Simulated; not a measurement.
# NAsCSH4, r2SCAN0: a self-consistent calculation at fixed positions

Program: an electronic-structure code (development build), plane waves with its own PAW datasets. The system is an isolated atom, molecule or cluster in a periodic box.

## Input

Lengths are in Å, energies in eV and positions fractional. Keys for the starting density, mixing and convergence are left out.

```yaml
crystal:
  lattice:
    - [14.21372, 0.0, 0.0]
    - [0.0, 15.714375, 0.0]
    - [0.0, 0.0, 13.58747]
  atoms:
    - { symbol: "N", position: [0.453629413, 0.486069018, 0.529266651] }
    - { symbol: As, position: [0.581881402, 0.515808526, 0.560089127] }
    - { symbol: C, position: [0.471212645, 0.397102386, 0.4731317] }
    - { symbol: S, position: [0.610806571, 0.647972859, 0.592868523] }
    - { symbol: H, position: [0.435045689, 0.524229679, 0.469345628] }
    - { symbol: H, position: [0.389193429, 0.380694171, 0.454244888] }
    - { symbol: H, position: [0.492148463, 0.352027141, 0.520686635] }
    - { symbol: H, position: [0.505964624, 0.408271771, 0.407131477] }
kpoints:
  mp_grid: { grid: [1, 1, 1], shift: [0, 0, 0] }
magnetization:
  spin_polarized: false
scf:
  occupations: { method: fermi_dirac }
hamiltonian:
  pseudopotentials: { kind: paw }
  xc: r2scan0
basis:
  ecutwfc: 500
```

## Result

- Free energy: -6467.5208 eV per cell, -808.4401 eV per atom (its zero depends on the PAW datasets)
- Valence electrons: 34
- k-points at the start of the run: 1
- Spin: not polarised

Electrons near each atom are the smooth valence density's integral over a sphere (radii in Å: N 1.02, As 1.40, C 1.06, S 1.32, H 0.66). The spheres may overlap, only waves up to 11 Å⁻¹ are summed, and the values aren't ionic charges.

| Atom | Electrons |
|---|---|
| N 1 | 5.11 |
| As 2 | 14.09 |
| C 3 | 4.51 |
| S 4 | 5.19 |
| H 5 | 0.92 |
| H 6 | 0.74 |
| H 7 | 0.99 |
| H 8 | 0.95 |

Long-wave Fourier components of the smooth valence density, as its integral over the cell times exp(-iG·r), in electrons:

| h k l | d, Å | Re | Im |
|---|---|---|---|
| 0 1 0 | 15.714 | -29.2 | 1.69 |
| 1 0 0 | 14.214 | -29.3 | 7.82 |
| 0 0 1 | 13.588 | -30.7 | 8.12 |
| 1 1 0 | 10.541 | 20.8 | -6.94 |
| 1 -1 0 | 10.541 | 29.9 | -5.95 |
| 0 1 1 | 10.278 | 22.9 | -7.73 |
| 0 1 -1 | 10.278 | 30.3 | 6.03 |
| 1 0 1 | 9.822 | 22.0 | -13.0 |
| 1 0 -1 | 9.822 | 31.2 | -0.04 |
| 1 1 1 | 8.329 | -12.7 | 9.32 |
| 1 1 -1 | 8.329 | -25.9 | 1.44 |
| 1 -1 1 | 8.329 | -26.3 | 12.8 |
| 1 -1 -1 | 8.329 | -27.8 | -1.72 |
| 0 2 0 | 7.857 | 18.7 | -1.24 |

This state isn't known to be the ground state.
